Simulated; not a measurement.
# Ni3Cr3P3, r2SCAN: a self-consistent calculation at fixed positions

Program: an electronic-structure code (development build), plane waves with its own PAW datasets. The cell is a known structure type with other elements put in, then strained and with its atoms displaced. It was generated, and needn't be a real material.

## Input

Lengths are in Å, energies in eV and positions fractional. Keys for the starting density, mixing and convergence are left out.

```yaml
crystal:
  lattice:
    - [6.000066, 0.010493, -6.3e-05]
    - [-2.990946, 5.111741, -0.020994]
    - [-3.8e-05, -0.014538, 3.540875]
  atoms:
    - { symbol: Ni, position: [0.24526, 0.996181, 0.029644] }
    - { symbol: Ni, position: [0.730645, 0.737515, 0.99739] }
    - { symbol: Ni, position: [0.988483, 0.275338, 0.994268] }
    - { symbol: Cr, position: [0.55483, 0.999926, 0.515991] }
    - { symbol: Cr, position: [0.409477, 0.408467, 0.561558] }
    - { symbol: Cr, position: [0.992883, 0.556714, 0.520656] }
    - { symbol: P, position: [0.977584, 0.983696, 0.516169] }
    - { symbol: P, position: [0.346034, 0.667156, 0.005077] }
    - { symbol: P, position: [0.691578, 0.337367, 0.98672] }
kpoints:
  mp_grid: { grid: [4, 4, 5], shift: [0.5, 0.0, 0.0] }
magnetization:
  spin_polarized: false
scf:
  occupations: { method: fermi_dirac }
  lower_state_search: "off"
hamiltonian:
  pseudopotentials: { kind: paw }
  xc: r2scan
basis:
  ecutwfc: 500
```

## Result

- Free energy: -29963.3127 eV per cell, -3329.2570 eV per atom (its zero depends on the PAW datasets)
- Energy extrapolated to zero smearing: -29963.1489 eV per cell
- Valence electrons: 111
- k-points at the start of the run: 40
- Spin: not polarised

Electrons near each atom are the smooth valence density's integral over a sphere (radii in Å: Ni 1.38, Cr 1.40, P 1.39). The spheres may overlap, only waves up to 11 Å⁻¹ are summed, and the values aren't ionic charges.

| Atom | Electrons |
|---|---|
| Ni 1 | 18.04 |
| Ni 2 | 18.32 |
| Ni 3 | 18.45 |
| Cr 4 | 13.52 |
| Cr 5 | 13.49 |
| Cr 6 | 13.58 |
| P 7 | 4.98 |
| P 8 | 5.31 |
| P 9 | 5.52 |

Long-wave Fourier components of the smooth valence density, as the integral over the cell of the density times exp(-iG·r), in electrons:

| h k l | d, Å | Re | Im |
|---|---|---|---|
| 1 0 0 | 5.184 | 5.48 | 0.06 |
| 1 -1 0 | 5.168 | 2.03 | 0.07 |
| 0 1 0 | 5.117 | 2.94 | -1.40 |
| 0 0 1 | 3.541 | 15.8 | 4.82 |
| 2 -1 0 | 3.000 | -24.0 | 10.5 |
| 1 1 0 | 2.970 | -22.5 | -15.4 |
| 1 -2 0 | 2.961 | -17.9 | -18.2 |
| 1 0 -1 | 2.929 | 17.1 | 4.29 |
| 1 -1 1 | 2.927 | 12.9 | 2.84 |
| 0 1 -1 | 2.923 | 11.2 | 7.43 |
| 1 0 1 | 2.918 | 14.2 | 0.06 |
| 1 -1 -1 | 2.915 | 18.2 | -0.63 |
| 0 1 1 | 2.901 | 15.2 | -3.85 |
| 2 0 0 | 2.592 | 5.84 | 1.78 |

This state isn't known to be the ground state. Spin polarisation was switched off, and a magnetic state may lie much lower.
